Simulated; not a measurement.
# CsClO4, r2SCAN: a self-consistent calculation at fixed positions

Program: an electronic-structure code (development build), plane waves with its own PAW datasets. The cell is strained, with displaced atoms. It was generated, and needn't be a real material.

## Input

Lengths are in Å, energies in eV and positions fractional. Keys for the starting density, mixing and convergence are left out.

```yaml
crystal:
  lattice:
    - [-0.104493, 3.962801, 4.04716]
    - [3.896414, 0.031977, 3.910691]
    - [3.865776, 3.795693, 0.062615]
  atoms:
    - { symbol: Cs, position: [0.531835, 0.49898, 0.448519] }
    - { symbol: Cl, position: [0.958755, 0.962585, 0.039946] }
    - { symbol: O, position: [0.11819, 0.138847, 0.139244] }
    - { symbol: O, position: [0.611147, 0.140041, 0.126992] }
    - { symbol: O, position: [0.151746, 0.133227, 0.64681] }
    - { symbol: O, position: [0.114933, 0.645664, 0.156275] }
kpoints:
  mp_grid: { grid: [4, 4, 4], shift: [0.5, 0.0, 0.0] }
magnetization:
  spin_polarized: false
scf:
  occupations: { method: fermi_dirac }
  lower_state_search: "off"
hamiltonian:
  pseudopotentials: { kind: paw }
  xc: r2scan
basis:
  ecutwfc: 500
```

## Result

- Free energy: -9032.2875 eV per cell, -1505.3813 eV per atom (its zero depends on the PAW datasets)
- Energy extrapolated to zero smearing: -9032.2633 eV per cell
- Valence electrons: 40
- k-points at the start of the run: 32
- Spin: not polarised

Electrons near each atom are the smooth valence density's integral over a sphere (radii in Å: Cs 1.40, Cl 1.28, O 0.95). The spheres may overlap, only waves up to 11 Å⁻¹ are summed, and the values aren't ionic charges.

| Atom | Electrons |
|---|---|
| Cs 1 | 6.70 |
| Cl 2 | 7.79 |
| O 3 | 5.37 |
| O 4 | 5.56 |
| O 5 | 5.42 |
| O 6 | 5.85 |

Long-wave Fourier components of the smooth valence density, as its integral over the cell times exp(-iG·r), in electrons:

| h k l | d, Å | Re | Im |
|---|---|---|---|
| 1 0 0 | 4.677 | 6.25 | -5.82 |
| 1 1 1 | 4.514 | 8.05 | 5.60 |
| 0 1 0 | 4.465 | 6.40 | -6.94 |
| 0 0 1 | 4.416 | 6.19 | -10.7 |
| 1 1 0 | 3.943 | 7.31 | 0.87 |
| 0 1 1 | 3.931 | 9.69 | 1.05 |
| 1 0 1 | 3.858 | 8.85 | 0.34 |
| 2 1 1 | 2.830 | 4.32 | -1.62 |
| 1 0 -1 | 2.809 | 4.29 | 1.43 |
| 1 -1 0 | 2.801 | 5.06 | -1.94 |
| 1 2 1 | 2.760 | 4.73 | 2.01 |
| 1 1 2 | 2.708 | 4.80 | 1.91 |
| 0 1 -1 | 2.691 | 4.28 | -0.45 |
| 2 1 0 | 2.426 | -5.83 | -2.23 |

This state isn't known to be the ground state.
